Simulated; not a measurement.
# U, PBE: a self-consistent calculation at fixed positions

Program: an electronic-structure code (development build), plane waves with its own PAW datasets. The cell is a known structure type with other elements put in, at an estimated volume. It was generated, and needn't be a real material.

## Input

Lengths are in Å, energies in eV and positions fractional. Keys for the starting density, mixing and convergence are left out.

```yaml
crystal:
  lattice:
    - [-1.902696, 1.902696, 1.902696]
    - [1.902696, -1.902696, 1.902696]
    - [1.902696, 1.902696, -1.902696]
  atoms:
    - { symbol: U, position: [0.0, 0.0, 0.0] }
kpoints:
  mp_grid: { grid: [7, 7, 7], shift: [0.0, 0.0, 0.0] }
magnetization:
  spin_polarized: false
scf:
  occupations: { method: methfessel_paxton, width: 0.2381 }
  lower_state_search: "off"
hamiltonian:
  pseudopotentials: { kind: paw }
  xc: pbe
basis:
  ecutwfc: 420
```

## Result

- Free energy: -14089.6687 eV per cell, -14089.6687 eV per atom (its zero depends on the PAW datasets)
- Energy extrapolated to zero smearing: -14089.6662 eV per cell
- Valence electrons: 14
- k-points at the start of the run: 20
- Spin: not polarised

Electrons near each atom are the smooth valence density's integral over a sphere (radii in Å: U 1.40). The spheres may overlap, only waves up to 11 Å⁻¹ are summed, and the values aren't ionic charges.

| Atom | Electrons |
|---|---|
| U 1 | 10.98 |

Long-wave Fourier components of the smooth valence density, as the integral over the cell of the density times exp(-iG·r), in electrons:

| h k l | d, Å | Re | Im |
|---|---|---|---|
| 0 0 1 | 2.691 | 4.38 | 0.00 |
| 0 1 0 | 2.691 | 4.38 | 0.00 |
| 0 1 -1 | 2.691 | 4.38 | 0.00 |
| 1 0 0 | 2.691 | 4.38 | 0.00 |
| 1 0 -1 | 2.691 | 4.38 | 0.00 |
| 1 -1 0 | 2.691 | 4.38 | 0.00 |
| 1 1 -1 | 1.903 | 1.64 | 0.00 |
| 1 -1 1 | 1.903 | 1.64 | 0.00 |
| 1 -1 -1 | 1.903 | 1.64 | 0.00 |
| 0 1 1 | 1.554 | 0.45 | 0.00 |
| 0 1 -2 | 1.554 | 0.45 | 0.00 |
| 0 2 -1 | 1.554 | 0.45 | 0.00 |
| 1 0 1 | 1.554 | 0.45 | 0.00 |
| 1 0 -2 | 1.554 | 0.45 | 0.00 |

This state isn't known to be the ground state.
